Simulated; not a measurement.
# Ba2Cl2Si2F8, a composed functional: a self-consistent calculation at fixed positions

Program: an electronic-structure code (development build), plane waves with its own PAW datasets. The cell is a known structure type with other elements put in, at an estimated volume. It was generated, and needn't be a real material.

## Input

Lengths are in Å, energies in eV and positions fractional. Keys for the starting density, mixing and convergence are left out.

```yaml
crystal:
  lattice:
    - [5.340484, 0.0, 0.0]
    - [0.0, 9.552194, 0.0]
    - [0.0, 0.0, 4.835856]
  atoms:
    - { symbol: Ba, position: [0.0, 0.70204, 0.9777] }
    - { symbol: Ba, position: [0.5, 0.29796, 0.4777] }
    - { symbol: Cl, position: [0.5, 0.51853, 0.9849] }
    - { symbol: Cl, position: [0.0, 0.48147, 0.4849] }
    - { symbol: Si, position: [0.5, 0.8673, 0.403] }
    - { symbol: Si, position: [0.0, 0.1327, 0.903] }
    - { symbol: F, position: [0.5, 0.8561, 0.1041] }
    - { symbol: F, position: [0.0, 0.1439, 0.6041] }
    - { symbol: F, position: [0.2811, 0.7988, 0.468] }
    - { symbol: F, position: [0.2189, 0.2012, 0.968] }
    - { symbol: F, position: [0.7189, 0.7988, 0.468] }
    - { symbol: F, position: [0.7811, 0.2012, 0.968] }
    - { symbol: F, position: [0.5, 0.0085, 0.477] }
    - { symbol: F, position: [0.0, 0.9915, 0.977] }
kpoints:
  mp_grid: { grid: [4, 2, 4], shift: [0.5, 0.5, 0.5] }
magnetization:
  spin_polarized: false
scf:
  occupations: { method: fermi_dirac, width: 0.0172 }
  lower_state_search: "off"
hamiltonian:
  pseudopotentials: { kind: paw }
  xc:
    exchange: { pbe: { weight: 1.0, kappa: 0.641, mu: 0.1285 } }
    correlation: pbesol
basis:
  ecutwfc: 420
```

## Result

- Free energy: -21509.5744 eV per cell, -1536.3982 eV per atom (its zero depends on the PAW datasets)
- Energy extrapolated to zero smearing: -21509.5741 eV per cell
- Valence electrons: 98
- k-points at the start of the run: 4
- Spin: not polarised

Electrons near each atom are the smooth valence density's integral over a sphere (radii in Å: Ba 1.40, Cl 1.28, Si 1.40, F 0.96). The spheres may overlap, only waves up to 11 Å⁻¹ are summed, and the values aren't ionic charges.

| Atom | Electrons |
|---|---|
| Ba 1 | 7.33 |
| Ba 2 | 7.33 |
| Cl 3 | 6.20 |
| Cl 4 | 6.20 |
| Si 5 | 13.83 |
| Si 6 | 13.83 |
| F 7 | 6.93 |
| F 8 | 6.93 |
| F 9 | 6.97 |
| F 10 | 6.97 |
| F 11 | 6.97 |
| F 12 | 6.97 |
| F 13 | 6.95 |
| F 14 | 6.95 |

Long-wave Fourier components of the smooth valence density, as its integral over the cell times exp(-iG·r), in electrons:

| h k l | d, Å | Re | Im |
|---|---|---|---|
| 0 1 0 | 9.552 | 16.6 | 0.00 |
| 0 2 0 | 4.776 | -10.9 | 0.00 |
| 1 1 0 | 4.661 | 0.00 | -6.91 |
| 1 -1 0 | 4.661 | 0.00 | 6.91 |
| 0 1 1 | 4.314 | 10.5 | -5.27 |
| 0 1 -1 | 4.314 | -10.5 | -5.27 |
| 1 0 1 | 3.585 | 9.23 | 11.8 |
| 1 0 -1 | 3.585 | 9.23 | -11.8 |
| 1 2 0 | 3.560 | 0.00 | -18.6 |
| 1 -2 0 | 3.560 | 0.00 | 18.6 |
| 0 2 1 | 3.398 | 11.6 | -11.6 |
| 0 2 -1 | 3.398 | -11.6 | -11.6 |
| 1 1 1 | 3.356 | 14.0 | 7.61 |
| 1 1 -1 | 3.356 | 14.0 | -7.61 |

This state isn't known to be the ground state.
